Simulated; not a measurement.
# Cr2AlB2, PBE: a self-consistent calculation at fixed positions

Program: an electronic-structure code (development build), plane waves with its own PAW datasets. The cell is strained, with displaced atoms. It was generated, and needn't be a real material.

## Input

Lengths are in Å, energies in eV and positions fractional. Keys for the starting density, mixing and convergence are left out.

```yaml
crystal:
  lattice:
    - [2.802485, -0.005922, 0.064162]
    - [1.412383, -5.632409, -0.106562]
    - [-0.064821, -0.074457, -2.956808]
  atoms:
    - { symbol: Cr, position: [0.114878, 0.728641, 0.979375] }
    - { symbol: Cr, position: [0.899672, 0.279439, 0.034671] }
    - { symbol: Al, position: [0.464361, 0.995963, 0.516283] }
    - { symbol: B, position: [0.297665, 0.407403, 0.559935] }
    - { symbol: B, position: [0.796173, 0.568744, 0.451378] }
kpoints:
  mp_grid: { grid: [7, 3, 6], shift: [0.0, 0.5, 0.5] }
magnetization:
  spin_polarized: false
scf:
  occupations: { method: fermi_dirac }
  lower_state_search: "off"
hamiltonian:
  pseudopotentials: { kind: paw }
  xc: pbe
basis:
  ecutwfc: 420
```

## Result

- Free energy: -7605.4464 eV per cell, -1521.0893 eV per atom (its zero depends on the PAW datasets)
- Energy extrapolated to zero smearing: -7605.3862 eV per cell
- Valence electrons: 37
- k-points at the start of the run: 63
- Spin: not polarised

Electrons near each atom are the smooth valence density's integral over a sphere (radii in Å: Cr 1.40, Al 1.40, B 1.15). The spheres may overlap, only waves up to 11 Å⁻¹ are summed, and the values aren't ionic charges.

| Atom | Electrons |
|---|---|
| Cr 1 | 14.12 |
| Cr 2 | 14.26 |
| Al 3 | 2.80 |
| B 4 | 3.64 |
| B 5 | 3.64 |

Long-wave Fourier components of the smooth valence density, as its integral over the cell times exp(-iG·r), in electrons:

| h k l | d, Å | Re | Im |
|---|---|---|---|
| 0 1 0 | 5.624 | -6.18 | -0.17 |
| 0 0 1 | 2.952 | 15.2 | -0.66 |
| 0 2 0 | 2.812 | -15.3 | 1.13 |
| 1 1 0 | 2.721 | 7.08 | -0.45 |
| 1 0 0 | 2.714 | 13.4 | -0.72 |
| 0 1 1 | 2.669 | -3.63 | 0.52 |
| 0 1 -1 | 2.562 | 1.46 | 0.12 |
| 1 2 0 | 2.250 | -12.4 | 1.11 |
| 1 -1 0 | 2.237 | -10.3 | -0.08 |
| 0 2 1 | 2.089 | -13.0 | 1.02 |
| 1 0 -1 | 2.056 | 8.31 | 0.10 |
| 1 1 -1 | 2.033 | 9.30 | -0.47 |
| 0 2 -1 | 1.987 | -12.9 | 0.06 |
| 1 1 1 | 1.970 | 4.33 | -0.57 |

This state isn't known to be the ground state.
